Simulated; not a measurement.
# SrF6Cr, r2SCAN: a self-consistent calculation at fixed positions

Program: an electronic-structure code (development build), plane waves with its own PAW datasets. The cell is a known structure type with other elements put in, at an estimated volume. It was generated, and needn't be a real material.

## Input

Lengths are in Å, energies in eV and positions fractional. Keys for the starting density, mixing and convergence are left out.

```yaml
crystal:
  lattice:
    - [3.644843, 2.10435, 2.366562]
    - [-3.644843, 2.10435, 2.366562]
    - [0.0, -4.208699, 2.366562]
  atoms:
    - { symbol: Sr, position: [0.5, 0.5, 0.5] }
    - { symbol: F, position: [0.26, 0.897, 0.26] }
    - { symbol: F, position: [0.26, 0.26, 0.897] }
    - { symbol: F, position: [0.897, 0.26, 0.26] }
    - { symbol: F, position: [0.74, 0.103, 0.74] }
    - { symbol: F, position: [0.103, 0.74, 0.74] }
    - { symbol: F, position: [0.74, 0.74, 0.103] }
    - { symbol: Cr, position: [0.0, 0.0, 0.0] }
kpoints:
  mp_grid: { grid: [4, 4, 4], shift: [0.0, 0.0, 0.0] }
magnetization:
  spin_polarized: false
scf:
  occupations: { method: cold, width: 0.214 }
  lower_state_search: "off"
hamiltonian:
  pseudopotentials: { kind: paw }
  xc: r2scan
basis:
  ecutwfc: 500
```

## Result

- Free energy: -11803.8370 eV per cell, -1475.4796 eV per atom (its zero depends on the PAW datasets)
- Energy extrapolated to zero smearing: -11803.7789 eV per cell
- Valence electrons: 66
- k-points at the start of the run: 13
- Spin: not polarised

Electrons near each atom are the smooth valence density's integral over a sphere (radii in Å: Sr 1.40, F 0.96, Cr 1.40). The spheres may overlap, only waves up to 11 Å⁻¹ are summed, and the values aren't ionic charges.

| Atom | Electrons |
|---|---|
| Sr 1 | 7.86 |
| F 2 | 6.74 |
| F 3 | 6.74 |
| F 4 | 6.74 |
| F 5 | 6.74 |
| F 6 | 6.74 |
| F 7 | 6.74 |
| Cr 8 | 15.36 |

Long-wave Fourier components of the smooth valence density, as its integral over the cell times exp(-iG·r), in electrons:

| h k l | d, Å | Re | Im |
|---|---|---|---|
| 0 0 1 | 4.718 | 13.2 | 0.00 |
| 0 1 0 | 4.718 | 13.2 | 0.00 |
| 1 0 0 | 4.718 | 13.2 | 0.00 |
| 1 -1 0 | 3.645 | 12.0 | 0.00 |
| 0 1 -1 | 3.645 | 12.0 | 0.00 |
| 1 0 -1 | 3.645 | 12.0 | 0.00 |
| 0 1 1 | 3.094 | 15.3 | 0.00 |
| 1 0 1 | 3.094 | 15.3 | 0.00 |
| 1 1 0 | 3.094 | 15.3 | 0.00 |
| 1 1 -1 | 2.884 | 13.9 | 0.00 |
| 1 -1 1 | 2.884 | 13.9 | 0.00 |
| 1 -1 -1 | 2.884 | 13.9 | 0.00 |
| 1 1 1 | 2.367 | -20.1 | 0.00 |
| 0 0 2 | 2.359 | -5.05 | 0.00 |

This state isn't known to be the ground state.
